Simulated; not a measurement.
# OsCaBa2O6, r2SCAN +U: a self-consistent calculation at fixed positions

Program: an electronic-structure code (development build), plane waves with its own PAW datasets. The cell is a known structure type with other elements put in, at an estimated volume. It was generated, and needn't be a real material.

## Input

Lengths are in Å, energies in eV and positions fractional. Keys for the starting density, mixing and convergence are left out.

```yaml
crystal:
  lattice:
    - [0.0, 4.21982679, 4.21982679]
    - [4.21982679, 0.0, 4.21982679]
    - [4.21982679, 4.21982679, 0.0]
  atoms:
    - { symbol: Os, position: [0.0, 0.0, 0.0], spin: 2.0 }
    - { symbol: Ca, position: [0.5, 0.5, 0.5] }
    - { symbol: Ba, position: [0.25, 0.25, 0.25] }
    - { symbol: Ba, position: [0.75, 0.75, 0.75] }
    - { symbol: O, position: [0.770153269, 0.229846731, 0.229846731] }
    - { symbol: O, position: [0.229846731, 0.770153269, 0.770153269] }
    - { symbol: O, position: [0.229846731, 0.770153269, 0.229846731] }
    - { symbol: O, position: [0.770153269, 0.229846731, 0.770153269] }
    - { symbol: O, position: [0.229846731, 0.229846731, 0.770153269] }
    - { symbol: O, position: [0.770153269, 0.770153269, 0.229846731] }
kpoints:
  mp_grid: { grid: [4, 4, 4], shift: [0.0, 0.0, 0.0] }
magnetization:
  spin_polarized: true
scf:
  occupations: { method: fermi_dirac, width: 0.0214 }
hamiltonian:
  pseudopotentials: { kind: paw }
  xc: r2scan
  hubbard:
    projectors: all-electron-ortho-atomic
    sites: [{ species: Os, l: d, u_eff: 3.12 }]
basis:
  ecutwfc: 500
```

## Result

- Free energy: -28566.1992 eV per cell, -2856.6199 eV per atom (its zero depends on the PAW datasets)
- Energy extrapolated to zero smearing: -28566.1991 eV per cell
- Valence electrons: 82
- k-points at the start of the run: 36 (the crystal's symmetry wasn't imposed)
- Spin: collinear
- Total spin moment of the cell: about 2.0 μB

Electrons near each atom are the smooth valence density's integral over a sphere (radii in Å: Os 1.40, Ca 1.40, Ba 1.40, O 0.95). The spheres may overlap, only waves up to 11 Å⁻¹ are summed, and the values aren't ionic charges. The spin moments are the program's own, from other spheres that don't overlap.

| Atom | Electrons | Spin moment, μB |
|---|---|---|
| Os 1 | 15.58 | 0.97 |
| Ca 2 | 8.75 | 0.00 |
| Ba 3 | 7.33 | 0.01 |
| Ba 4 | 7.33 | 0.01 |
| O 5 | 5.72 | 0.06 |
| O 6 | 5.72 | 0.06 |
| O 7 | 5.72 | 0.06 |
| O 8 | 5.72 | 0.06 |
| O 9 | 5.72 | 0.06 |
| O 10 | 5.72 | 0.06 |

Eigenvalues of the Hubbard occupation matrices (spin up; spin down):

- Os 1 5d: 0.48 0.48 0.57 0.98 0.98; 0.37 0.37 0.43 0.46 0.46

Long-wave Fourier components of the smooth valence density, as its integral over the cell times exp(-iG·r), in electrons:

| h k l | d, Å | Re | Im |
|---|---|---|---|
| 0 0 1 | 4.873 | 8.81 | 0.00 |
| 0 1 0 | 4.873 | 8.80 | 0.00 |
| 1 0 0 | 4.873 | 8.80 | 0.00 |
| 1 1 1 | 4.873 | 8.80 | 0.00 |
| 0 1 1 | 4.220 | 18.5 | 0.00 |
| 1 0 1 | 4.220 | 18.5 | 0.00 |
| 1 1 0 | 4.220 | 18.5 | 0.00 |
| 0 1 -1 | 2.984 | 12.6 | 0.00 |
| 1 0 -1 | 2.984 | 12.6 | 0.00 |
| 1 1 2 | 2.984 | 12.6 | 0.00 |
| 1 2 1 | 2.984 | 12.5 | 0.00 |
| 1 -1 0 | 2.984 | 12.5 | 0.00 |
| 2 1 1 | 2.984 | 12.5 | 0.00 |
| 0 1 2 | 2.545 | 1.53 | 0.00 |

This state isn't known to be the ground state.
